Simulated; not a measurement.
# Si2Cu2Lu2, PBE: a self-consistent calculation at fixed positions

Program: an electronic-structure code (development build), plane waves with its own PAW datasets. The cell matches entry 1542222 of the Crystallography Open Database, at 1.024 times its volume per atom.

## Input

Lengths are in Å, energies in eV and positions fractional. Keys for the starting density, mixing and convergence are left out.

```yaml
crystal:
  lattice:
    - [2.081102, 3.60457, 0.0]
    - [-2.081102, 3.60457, 0.0]
    - [0.0, 0.0, 7.094896]
  atoms:
    - { symbol: Si, position: [0.3333, 0.3334, 0.75] }
    - { symbol: Si, position: [0.6666, 0.6667, 0.25] }
    - { symbol: Cu, position: [0.3333, 0.3334, 0.25], spin: 1, spin_axis: [-0.84283, 0.36904, -0.39172] }
    - { symbol: Cu, position: [0.6666, 0.6667, 0.75], spin: 1, spin_axis: [0.7029, -0.65924, 0.26709] }
    - { symbol: Lu, position: [0.0, 0.0, 0.0] }
    - { symbol: Lu, position: [0.0, 0.0, 0.5] }
kpoints:
  mp_grid: { grid: [5, 5, 3], shift: [0.0, 0.0, 0.5] }
magnetization:
  noncollinear: true
  spin_orbit: false
scf:
  occupations: { method: fermi_dirac }
hamiltonian:
  pseudopotentials: { kind: paw }
  xc: pbe
basis:
  ecutwfc: 420
```

## Result

- Free energy: -43990.6243 eV per cell, -7331.7707 eV per atom (its zero depends on the PAW datasets)
- Energy extrapolated to zero smearing: -43990.5872 eV per cell
- Valence electrons: 96
- k-points at the start of the run: 18
- Spin: spinor wavefunctions, with every site's spin moment under 0.01 μB

Electrons near each atom are the smooth valence density's integral over a sphere (radii in Å: Si 1.40, Cu 1.40, Lu 1.40). The spheres may overlap, only waves up to 11 Å⁻¹ are summed, and the values aren't ionic charges.

| Atom | Electrons |
|---|---|
| Si 1 | 3.47 |
| Si 2 | 3.47 |
| Cu 3 | 18.79 |
| Cu 4 | 18.79 |
| Lu 5 | 22.88 |
| Lu 6 | 22.88 |

Long-wave Fourier components of the smooth valence density, as its integral over the cell times exp(-iG·r), in electrons:

| h k l | d, Å | Re | Im |
|---|---|---|---|
| 0 1 0 | 3.605 | 20.4 | 0.01 |
| 1 0 0 | 3.605 | 20.4 | -0.01 |
| 1 1 0 | 3.605 | 20.4 | 0.00 |
| 0 0 2 | 3.547 | 3.05 | 0.00 |
| 0 1 1 | 3.214 | -23.7 | 0.01 |
| 0 1 -1 | 3.214 | 23.7 | -0.01 |
| 1 0 1 | 3.214 | -23.7 | -0.01 |
| 1 0 -1 | 3.214 | 23.7 | 0.01 |
| 1 1 1 | 3.214 | 23.7 | 0.00 |
| 1 1 -1 | 3.214 | -23.7 | 0.00 |
| 0 1 2 | 2.528 | 44.5 | 0.00 |
| 0 1 -2 | 2.528 | 44.5 | 0.00 |
| 1 0 2 | 2.528 | 44.5 | 0.00 |
| 1 0 -2 | 2.528 | 44.5 | 0.00 |

This state isn't known to be the ground state.
